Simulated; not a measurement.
# Pt6As2S8, PBE: a self-consistent calculation at fixed positions

Program: an electronic-structure code (development build), plane waves with its own PAW datasets. The cell is a known structure type with other elements put in, then strained and with its atoms displaced. It was generated, and needn't be a real material.

## Input

Lengths are in Å, energies in eV and positions fractional. Keys for the starting density, mixing and convergence are left out.

```yaml
crystal:
  lattice:
    - [6.808673, 0.000422, 0.004101]
    - [0.000422, 6.803514, 0.001866]
    - [0.004175, 0.001899, 6.927909]
  atoms:
    - { symbol: Pt, position: [0.99041, 0.481966, 0.426216] }
    - { symbol: Pt, position: [0.511005, 0.996355, 0.569479] }
    - { symbol: Pt, position: [0.504158, 0.993153, 0.096388] }
    - { symbol: Pt, position: [0.992156, 0.469342, 0.899115] }
    - { symbol: Pt, position: [0.987886, 0.995783, 0.982902] }
    - { symbol: Pt, position: [0.504513, 0.509618, 0.500841] }
    - { symbol: As, position: [0.992413, 0.012308, 0.48842] }
    - { symbol: As, position: [0.487748, 0.496788, 0.991881] }
    - { symbol: S, position: [0.312436, 0.349367, 0.157645] }
    - { symbol: S, position: [0.326178, 0.690656, 0.817763] }
    - { symbol: S, position: [0.689457, 0.656245, 0.176676] }
    - { symbol: S, position: [0.67656, 0.31896, 0.834458] }
    - { symbol: S, position: [0.821318, 0.141493, 0.323918] }
    - { symbol: S, position: [0.847757, 0.805466, 0.662927] }
    - { symbol: S, position: [0.19487, 0.852613, 0.326949] }
    - { symbol: S, position: [0.141653, 0.189021, 0.655126] }
kpoints:
  mp_grid: { grid: [3, 3, 3], shift: [0.5, 0.0, 0.5] }
magnetization:
  spin_polarized: false
scf:
  occupations: { method: fermi_dirac }
  lower_state_search: "off"
hamiltonian:
  pseudopotentials: { kind: paw }
  xc: pbe
basis:
  ecutwfc: 420
```

## Result

- Free energy: -92052.6242 eV per cell, -5753.2890 eV per atom (its zero depends on the PAW datasets)
- Energy extrapolated to zero smearing: -92052.4030 eV per cell
- Valence electrons: 186
- k-points at the start of the run: 14
- Spin: not polarised

Electrons near each atom are the smooth valence density's integral over a sphere (radii in Å: Pt 1.40, As 1.40, S 1.32). The spheres may overlap, only waves up to 11 Å⁻¹ are summed, and the values aren't ionic charges.

| Atom | Electrons |
|---|---|
| Pt 1 | 16.60 |
| Pt 2 | 16.57 |
| Pt 3 | 16.59 |
| Pt 4 | 16.68 |
| Pt 5 | 16.58 |
| Pt 6 | 16.57 |
| As 7 | 15.75 |
| As 8 | 15.26 |
| S 9 | 5.56 |
| S 10 | 5.31 |
| S 11 | 5.26 |
| S 12 | 5.43 |
| S 13 | 5.79 |
| S 14 | 5.34 |
| S 15 | 5.35 |
| S 16 | 5.56 |

Long-wave Fourier components of the smooth valence density, as its integral over the cell times exp(-iG·r), in electrons:

| h k l | d, Å | Re | Im |
|---|---|---|---|
| 0 0 1 | 6.928 | -3.32 | 1.20 |
| 1 0 0 | 6.809 | 1.57 | 4.66 |
| 0 1 0 | 6.803 | 0.49 | -3.36 |
| 1 0 1 | 4.859 | -3.61 | 3.47 |
| 0 1 1 | 4.856 | -2.49 | -6.01 |
| 1 0 -1 | 4.853 | -3.09 | -6.49 |
| 0 1 -1 | 4.853 | -4.36 | 4.08 |
| 1 1 0 | 4.813 | 3.69 | -5.29 |
| 1 -1 0 | 4.812 | 2.62 | 9.06 |
| 1 1 1 | 3.955 | 2.83 | 5.14 |
| 1 -1 1 | 3.953 | 0.97 | -0.29 |
| 1 -1 -1 | 3.951 | 2.25 | -0.43 |
| 1 1 -1 | 3.950 | 2.17 | 1.61 |
| 0 0 2 | 3.464 | 55.9 | 4.90 |

This state isn't known to be the ground state.
